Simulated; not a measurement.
# Sr4Co2O8, PBE: a self-consistent calculation at fixed positions

Program: an electronic-structure code (development build), plane waves with its own PAW datasets. The cell is a known structure type with other elements put in, at an estimated volume. It was generated, and needn't be a real material.

## Input

Lengths are in Å, energies in eV and positions fractional. Keys for the starting density, mixing and convergence are left out.

```yaml
crystal:
  lattice:
    - [1.91513979, 5.74542036, -6.27349454]
    - [3.83028058, 0.0, 0.0]
    - [-1.91513979, 1.91514079, 6.27349454]
  atoms:
    - { symbol: Sr, position: [0.32231, 0.35538, 0.03307] }
    - { symbol: Sr, position: [0.82231, 0.35538, 0.53307] }
    - { symbol: Sr, position: [0.17769, 0.64462, 0.46693] }
    - { symbol: Sr, position: [0.67769, 0.64462, 0.96693] }
    - { symbol: Co, position: [0.0, 0.0, 0.0] }
    - { symbol: Co, position: [0.5, 0.0, 0.5] }
    - { symbol: O, position: [0.25, 0.0, 0.25] }
    - { symbol: O, position: [0.75, 0.0, 0.75] }
    - { symbol: O, position: [0.0, 0.5, 0.0] }
    - { symbol: O, position: [0.5, 0.5, 0.5] }
    - { symbol: O, position: [0.42105, 0.1579, 0.73685] }
    - { symbol: O, position: [0.92105, 0.1579, 0.23685] }
    - { symbol: O, position: [0.07895, 0.8421, 0.76315] }
    - { symbol: O, position: [0.57895, 0.8421, 0.26315] }
kpoints:
  mp_grid: { grid: [3, 5, 3], shift: [0.5, 0.5, 0.5] }
magnetization:
  spin_polarized: false
scf:
  occupations: { method: fermi_dirac }
hamiltonian:
  pseudopotentials: { kind: paw }
  xc: pbe
total_charge: -2
basis:
  ecutwfc: 420
```

## Result

- Free energy: -28957.2361 eV per cell, -2068.3740 eV per atom (its zero depends on the PAW datasets)
- Energy extrapolated to zero smearing: -28957.1307 eV per cell
- Valence electrons: 124
- k-points at the start of the run: 23
- Spin: not polarised

Electrons near each atom are the smooth valence density's integral over a sphere (radii in Å: Sr 1.40, Co 1.39, O 0.95). The spheres may overlap, only waves up to 11 Å⁻¹ are summed, and the values aren't ionic charges.

| Atom | Electrons |
|---|---|
| Sr 1 | 8.20 |
| Sr 2 | 8.20 |
| Sr 3 | 8.20 |
| Sr 4 | 8.20 |
| Co 5 | 17.75 |
| Co 6 | 17.75 |
| O 7 | 5.73 |
| O 8 | 5.73 |
| O 9 | 5.74 |
| O 10 | 5.74 |
| O 11 | 5.65 |
| O 12 | 5.65 |
| O 13 | 5.65 |
| O 14 | 5.65 |

Long-wave Fourier components of the smooth valence density, as its integral over the cell times exp(-iG·r), in electrons:

| h k l | d, Å | Re | Im |
|---|---|---|---|
| 1 0 -1 | 6.274 | 37.1 | 0.00 |
| 1 0 1 | 3.663 | 24.0 | 0.00 |
| 0 1 0 | 3.663 | 24.0 | 0.00 |
| 1 1 -1 | 3.663 | 24.0 | 0.00 |
| 2 0 0 | 3.663 | 24.0 | 0.00 |
| 2 0 -2 | 3.137 | 14.0 | 0.00 |
| 0 0 2 | 2.825 | 22.7 | 0.00 |
| 1 -1 -1 | 2.825 | 22.7 | 0.00 |
| 2 1 -2 | 2.825 | 22.7 | 0.00 |
| 3 0 -1 | 2.825 | 22.7 | 0.00 |
| 1 -1 1 | 2.708 | 40.0 | 0.00 |
| 2 1 0 | 2.708 | 40.0 | 0.00 |
| 0 1 -2 | 2.487 | -3.20 | 0.00 |
| 1 1 1 | 2.487 | -3.20 | 0.00 |

This state isn't known to be the ground state.
